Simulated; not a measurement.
# SiCu, PBE: a self-consistent calculation at fixed positions

Program: an electronic-structure code (development build), plane waves with its own PAW datasets. The cell is a known structure type with other elements put in, then strained and with its atoms displaced. It was generated, and needn't be a real material.

## Input

Lengths are in Å, energies in eV and positions fractional. Keys for the starting density, mixing and convergence are left out.

```yaml
crystal:
  lattice:
    - [2.942934, -0.002095, 0.003787]
    - [-0.002095, 2.931644, -0.000986]
    - [0.003787, -0.000986, 2.940163]
  atoms:
    - { symbol: Si, position: [0.491073, 0.501891, 0.504508] }
    - { symbol: Cu, position: [0.998771, 0.994482, 0.002988] }
kpoints:
  mp_grid: { grid: [6, 6, 6], shift: [0.0, 0.0, 0.0] }
magnetization:
  spin_polarized: false
scf:
  occupations: { method: fermi_dirac }
  lower_state_search: "off"
hamiltonian:
  pseudopotentials: { kind: paw }
  xc: pbe
basis:
  ecutwfc: 420
```

## Result

- Free energy: -7260.3006 eV per cell, -3630.1503 eV per atom (its zero depends on the PAW datasets)
- Energy extrapolated to zero smearing: -7260.2830 eV per cell
- Valence electrons: 23
- k-points at the start of the run: 112
- Spin: not polarised

Electrons near each atom are the smooth valence density's integral over a sphere (radii in Å: Si 1.40, Cu 1.40). The spheres may overlap, only waves up to 11 Å⁻¹ are summed, and the values aren't ionic charges.

| Atom | Electrons |
|---|---|
| Si 1 | 3.64 |
| Cu 2 | 18.91 |

Long-wave Fourier components of the smooth valence density, as its integral over the cell times exp(-iG·r), in electrons:

| h k l | d, Å | Re | Im |
|---|---|---|---|
| 1 0 0 | 2.943 | 13.4 | 0.05 |
| 0 0 1 | 2.940 | 13.4 | -0.24 |
| 0 1 0 | 2.932 | 13.4 | 0.52 |
| 1 0 1 | 2.083 | 11.8 | -0.13 |
| 1 -1 0 | 2.078 | 11.8 | -0.31 |
| 1 0 -1 | 2.077 | 11.7 | 0.31 |
| 0 1 -1 | 2.077 | 11.7 | 0.63 |
| 1 1 0 | 2.075 | 11.7 | 0.50 |
| 0 1 1 | 2.075 | 11.7 | 0.18 |
| 1 -1 1 | 1.699 | 9.95 | -0.44 |
| 1 1 1 | 1.697 | 9.94 | 0.23 |
| 1 -1 -1 | 1.695 | 9.93 | -0.06 |
| 1 1 -1 | 1.694 | 9.92 | 0.61 |
| 2 0 0 | 1.472 | 8.22 | 0.11 |

This state isn't known to be the ground state.
